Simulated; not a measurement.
# Nb2, HSE06: a self-consistent calculation at fixed positions

Program: an electronic-structure code (development build), plane waves with its own PAW datasets. The cell is a known structure type with other elements put in, at an estimated volume. It was generated, and needn't be a real material.

## Input

Lengths are in Å, energies in eV and positions fractional. Keys for the starting density, mixing and convergence are left out.

```yaml
crystal:
  lattice:
    - [2.861422, 0.0, 0.0]
    - [-1.430711, 2.478065, 0.0]
    - [0.0, 0.0, 4.483294]
  atoms:
    - { symbol: Nb, position: [0.33333, 0.66667, 0.25] }
    - { symbol: Nb, position: [0.66666, 0.33333, 0.75] }
kpoints:
  mp_grid: { grid: [5, 5, 3], shift: [0, 0, 0] }
magnetization:
  spin_polarized: false
scf:
  occupations: { method: gaussian, width: 0.0386 }
hamiltonian:
  pseudopotentials: { kind: paw }
  xc: hse06
basis:
  ecutwfc: 420
```

## Result

The hybrid ran on the mesh above. Its free energy and density were then corrected to a 7×7×4 mesh, by adding the change that a PBE run showed between the two meshes.

- Free energy: -9107.1150 eV per cell, -4553.5575 eV per atom (its zero depends on the PAW datasets)
- Valence electrons: 26
- k-points at the start of the run: 10
- Spin: not polarised

Electrons near each atom are the smooth valence density's integral over a sphere (radii in Å: Nb 1.40). The spheres may overlap, only waves up to 11 Å⁻¹ are summed, and the values aren't ionic charges.

| Atom | Electrons |
|---|---|
| Nb 1 | 11.80 |
| Nb 2 | 11.80 |

Long-wave Fourier components of the smooth valence density, as its integral over the cell times exp(-iG·r), in electrons:

| h k l | d, Å | Re | Im |
|---|---|---|---|
| 0 1 0 | 2.478 | -5.37 | 0.00 |
| 1 0 0 | 2.478 | -5.37 | 0.00 |
| 1 -1 0 | 2.478 | -5.37 | 0.00 |
| 0 0 2 | 2.242 | -8.92 | 0.00 |
| 0 1 1 | 2.169 | 7.37 | 0.00 |
| 0 1 -1 | 2.169 | -7.37 | 0.00 |
| 1 0 1 | 2.169 | -7.37 | 0.00 |
| 1 0 -1 | 2.169 | 7.37 | 0.00 |
| 1 -1 1 | 2.169 | 7.37 | 0.00 |
| 1 -1 -1 | 2.169 | -7.37 | 0.00 |
| 0 1 2 | 1.662 | 2.48 | 0.00 |
| 0 1 -2 | 1.662 | 2.48 | 0.00 |
| 1 0 2 | 1.662 | 2.48 | 0.00 |
| 1 0 -2 | 1.662 | 2.48 | 0.00 |

This state isn't known to be the ground state.
